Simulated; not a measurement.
# ReTbSr2O6N, a composed functional: a self-consistent calculation at fixed positions

Program: an electronic-structure code (development build), plane waves with its own PAW datasets. The cell is a crystal's, with a point defect. It was generated, and needn't be a real material.

## Input

Lengths are in Å, energies in eV and positions fractional. Keys for the starting density, mixing and convergence are left out.

```yaml
crystal:
  lattice:
    - [-0.025189, 4.256769, 4.324556]
    - [4.298773, 0.050008, 4.24936]
    - [4.303857, 4.186656, 0.044924]
  atoms:
    - { symbol: Re, position: [0.990997, 0.001511, 0.002767] }
    - { symbol: Tb, position: [0.502471, 0.495376, 0.500149] }
    - { symbol: Sr, position: [0.240119, 0.259902, 0.25009] }
    - { symbol: Sr, position: [0.757091, 0.746847, 0.749925] }
    - { symbol: O, position: [0.75257, 0.254025, 0.247533] }
    - { symbol: O, position: [0.259361, 0.738817, 0.25025] }
    - { symbol: O, position: [0.253701, 0.745736, 0.755424] }
    - { symbol: O, position: [0.747261, 0.256078, 0.756523] }
    - { symbol: O, position: [0.246849, 0.252022, 0.749816] }
    - { symbol: O, position: [0.764921, 0.735802, 0.246449] }
    - { symbol: "N", position: [0.717701, 0.305646, 0.924352] }
kpoints:
  mp_grid: { grid: [4, 4, 4], shift: [0.5, 0.5, 0.0] }
magnetization:
  spin_polarized: false
scf:
  occupations: { method: fermi_dirac }
  lower_state_search: standard
hamiltonian:
  pseudopotentials: { kind: paw }
  xc: { exchange: r2scan, correlation: pbesol }
basis:
  ecutwfc: 500
```

## Result

- Free energy: -31789.5247 eV per cell, -2889.9568 eV per atom (its zero depends on the PAW datasets)
- Energy extrapolated to zero smearing: -31789.4693 eV per cell
- Valence electrons: 95
- k-points at the start of the run: 32
- Spin: not polarised

Electrons near each atom are the smooth valence density's integral over a sphere (radii in Å: Re 1.40, Tb 1.40, Sr 1.40, O 0.95, N 1.02). The spheres may overlap, only waves up to 11 Å⁻¹ are summed, and the values aren't ionic charges.

| Atom | Electrons |
|---|---|
| Re 1 | 14.05 |
| Tb 2 | 17.39 |
| Sr 3 | 7.93 |
| Sr 4 | 7.97 |
| O 5 | 5.73 |
| O 6 | 5.71 |
| O 7 | 5.68 |
| O 8 | 6.56 |
| O 9 | 5.69 |
| O 10 | 5.71 |
| N 11 | 6.52 |

Long-wave Fourier components of the smooth valence density, as its integral over the cell times exp(-iG·r), in electrons:

| h k l | d, Å | Re | Im |
|---|---|---|---|
| 1 0 0 | 4.982 | -3.73 | 4.85 |
| 1 1 1 | 4.944 | 0.49 | 1.17 |
| 0 0 1 | 4.872 | 0.63 | 1.49 |
| 0 1 0 | 4.865 | -7.28 | -4.33 |
| 0 1 1 | 4.314 | 23.1 | -3.05 |
| 1 1 0 | 4.263 | 26.8 | -0.02 |
| 1 0 1 | 4.195 | 20.6 | 3.11 |
| 1 0 -1 | 3.043 | 20.6 | 4.31 |
| 2 1 1 | 3.034 | 18.4 | 3.77 |
| 1 2 1 | 3.022 | 19.5 | -3.29 |
| 1 -1 0 | 3.014 | 17.1 | -1.57 |
| 1 1 2 | 3.001 | 22.4 | 3.40 |
| 0 1 -1 | 2.949 | 17.1 | -2.51 |
| 1 -1 -1 | 2.607 | -6.86 | 0.61 |

This state isn't known to be the ground state.
